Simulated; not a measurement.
# Ho4Pt8Si4, r2SCAN: a self-consistent calculation at fixed positions

Program: an electronic-structure code (development build), plane waves with its own PAW datasets. The cell is a known structure type with other elements put in, at an estimated volume. It was generated, and needn't be a real material.

## Input

Lengths are in Å, energies in eV and positions fractional. Keys for the starting density, mixing and convergence are left out.

```yaml
crystal:
  lattice:
    - [7.286566, 0.0, 0.0]
    - [0.0, 7.013729, 0.0]
    - [0.0, 0.0, 5.486959]
  atoms:
    - { symbol: Ho, position: [0.0257, 0.25, 0.63381] }
    - { symbol: Ho, position: [0.4743, 0.75, 0.13381] }
    - { symbol: Ho, position: [0.5257, 0.25, 0.86619] }
    - { symbol: Ho, position: [0.9743, 0.75, 0.36619] }
    - { symbol: Pt, position: [0.18212, 0.05092, 0.09147] }
    - { symbol: Pt, position: [0.31788, 0.94908, 0.59147] }
    - { symbol: Pt, position: [0.68212, 0.44908, 0.40853] }
    - { symbol: Pt, position: [0.81788, 0.55092, 0.90853] }
    - { symbol: Pt, position: [0.81788, 0.94908, 0.90853] }
    - { symbol: Pt, position: [0.68212, 0.05092, 0.40853] }
    - { symbol: Pt, position: [0.31788, 0.55092, 0.59147] }
    - { symbol: Pt, position: [0.18212, 0.44908, 0.09147] }
    - { symbol: Si, position: [0.3801, 0.25, 0.3655] }
    - { symbol: Si, position: [0.1199, 0.75, 0.8655] }
    - { symbol: Si, position: [0.8801, 0.25, 0.1345] }
    - { symbol: Si, position: [0.6199, 0.75, 0.6345] }
kpoints:
  mp_grid: { grid: [3, 3, 4], shift: [0.5, 0.0, 0.5] }
magnetization:
  spin_polarized: false
scf:
  occupations: { method: fermi_dirac }
  lower_state_search: standard
hamiltonian:
  pseudopotentials: { kind: paw }
  xc: r2scan
basis:
  ecutwfc: 500
```

## Result

- Free energy: -148181.0377 eV per cell, -9261.3149 eV per atom (its zero depends on the PAW datasets)
- Energy extrapolated to zero smearing: -148180.2273 eV per cell
- Valence electrons: 244
- k-points at the start of the run: 18 (the crystal's symmetry wasn't imposed)
- Spin: not polarised

Electrons near each atom are the smooth valence density's integral over a sphere (radii in Å: Ho 1.40, Pt 1.40, Si 1.40). The spheres may overlap, only waves up to 11 Å⁻¹ are summed, and the values aren't ionic charges.

| Atom | Electrons |
|---|---|
| Ho 1 | 18.96 |
| Ho 2 | 18.96 |
| Ho 3 | 18.96 |
| Ho 4 | 18.96 |
| Pt 5 | 17.16 |
| Pt 6 | 17.16 |
| Pt 7 | 17.16 |
| Pt 8 | 17.16 |
| Pt 9 | 17.16 |
| Pt 10 | 17.16 |
| Pt 11 | 17.16 |
| Pt 12 | 17.16 |
| Si 13 | 3.75 |
| Si 14 | 3.75 |
| Si 15 | 3.75 |
| Si 16 | 3.75 |

Long-wave Fourier components of the smooth valence density, as its integral over the cell times exp(-iG·r), in electrons:

| h k l | d, Å | Re | Im |
|---|---|---|---|
| 1 0 1 | 4.383 | -0.31 | 0.00 |
| 1 0 -1 | 4.383 | -0.31 | 0.00 |
| 0 1 1 | 4.322 | 23.8 | 0.00 |
| 0 1 -1 | 4.322 | -23.8 | 0.00 |
| 1 1 1 | 3.717 | -15.0 | 0.00 |
| 1 1 -1 | 3.717 | -15.0 | 0.00 |
| 1 -1 1 | 3.717 | 15.0 | 0.00 |
| 1 -1 -1 | 3.717 | 15.0 | 0.00 |
| 2 0 0 | 3.643 | -8.94 | 0.00 |
| 0 2 0 | 3.507 | 13.6 | 0.00 |
| 2 1 0 | 3.233 | -34.8 | 0.00 |
| 2 -1 0 | 3.233 | 34.8 | 0.00 |
| 2 0 1 | 3.035 | -19.9 | 0.00 |
| 2 0 -1 | 3.035 | 19.9 | 0.00 |

This state isn't known to be the ground state.
